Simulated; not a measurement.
# WOCl4, a composed functional: a self-consistent calculation at fixed positions

Program: an electronic-structure code (development build), plane waves with its own PAW datasets. The cell is a slab in vacuum. It was generated, and needn't be a real material.

## Input

Lengths are in Å, energies in eV and positions fractional. Keys for the starting density, mixing and convergence are left out.

```yaml
crystal:
  lattice:
    - [6.322844, 0.0, 0.0]
    - [-0.760014, -6.204453, 0.0]
    - [0.0, 0.0, 20.07891061]
  atoms:
    - { symbol: W, position: [0.853813, 0.154764, 0.55069339] }
    - { symbol: O, position: [0.944663, 0.077421, 0.46630485] }
    - { symbol: Cl, position: [0.302114, 0.833065, 0.42332974] }
    - { symbol: Cl, position: [0.630306, 0.874634, 0.57667026] }
    - { symbol: Cl, position: [0.574861, 0.3253, 0.51530801] }
    - { symbol: Cl, position: [0.044389, 0.484229, 0.55185442] }
kpoints:
  mp_grid: { grid: [3, 3, 1], shift: [0.0, 0.0, 0.0] }
magnetization:
  spin_polarized: false
scf:
  occupations: { method: gaussian, width: 0.015 }
  lower_state_search: "off"
hamiltonian:
  pseudopotentials: { kind: paw }
  xc: { exchange: { b88: 0.45, rpbe: 0.55 }, correlation: pbe }
efield:
  axis: 3
  dipole_correction: true
basis:
  ecutwfc: 420
```

## Result

- Free energy: -15310.6485 eV per cell, -2551.7748 eV per atom (its zero depends on the PAW datasets)
- Energy extrapolated to zero smearing: -15310.6485 eV per cell
- Valence electrons: 48
- k-points at the start of the run: 5
- Spin: not polarised

Electrons near each atom are the smooth valence density's integral over a sphere (radii in Å: W 1.40, O 0.95, Cl 1.28). The spheres may overlap, only waves up to 11 Å⁻¹ are summed, and the values aren't ionic charges.

| Atom | Electrons |
|---|---|
| W 1 | 12.70 |
| O 2 | 5.44 |
| Cl 3 | 5.96 |
| Cl 4 | 6.30 |
| Cl 5 | 6.19 |
| Cl 6 | 6.24 |

Long-wave Fourier components of the smooth valence density, as the integral over the cell of the density times exp(-iG·r), in electrons:

| h k l | d, Å | Re | Im |
|---|---|---|---|
| 0 0 1 | 20.079 | -44.5 | 5.69 |
| 0 0 2 | 10.040 | 34.9 | -10.2 |
| 0 0 3 | 6.693 | -22.1 | 12.8 |
| 1 0 0 | 6.276 | 6.63 | 10.7 |
| 0 1 0 | 6.205 | 9.96 | -8.48 |
| 1 0 1 | 5.990 | -13.3 | -9.00 |
| 1 0 -1 | 5.990 | 0.25 | -11.7 |
| 0 1 1 | 5.928 | -5.45 | 8.16 |
| 0 1 -1 | 5.928 | -12.4 | 9.58 |
| 1 0 2 | 5.322 | 17.8 | 6.78 |
| 1 0 -2 | 5.322 | -5.58 | 11.6 |
| 0 1 2 | 5.278 | -0.06 | -8.32 |
| 0 1 -2 | 5.278 | 12.6 | -11.2 |
| 0 0 4 | 5.020 | 9.32 | -13.2 |

This state isn't known to be the ground state.
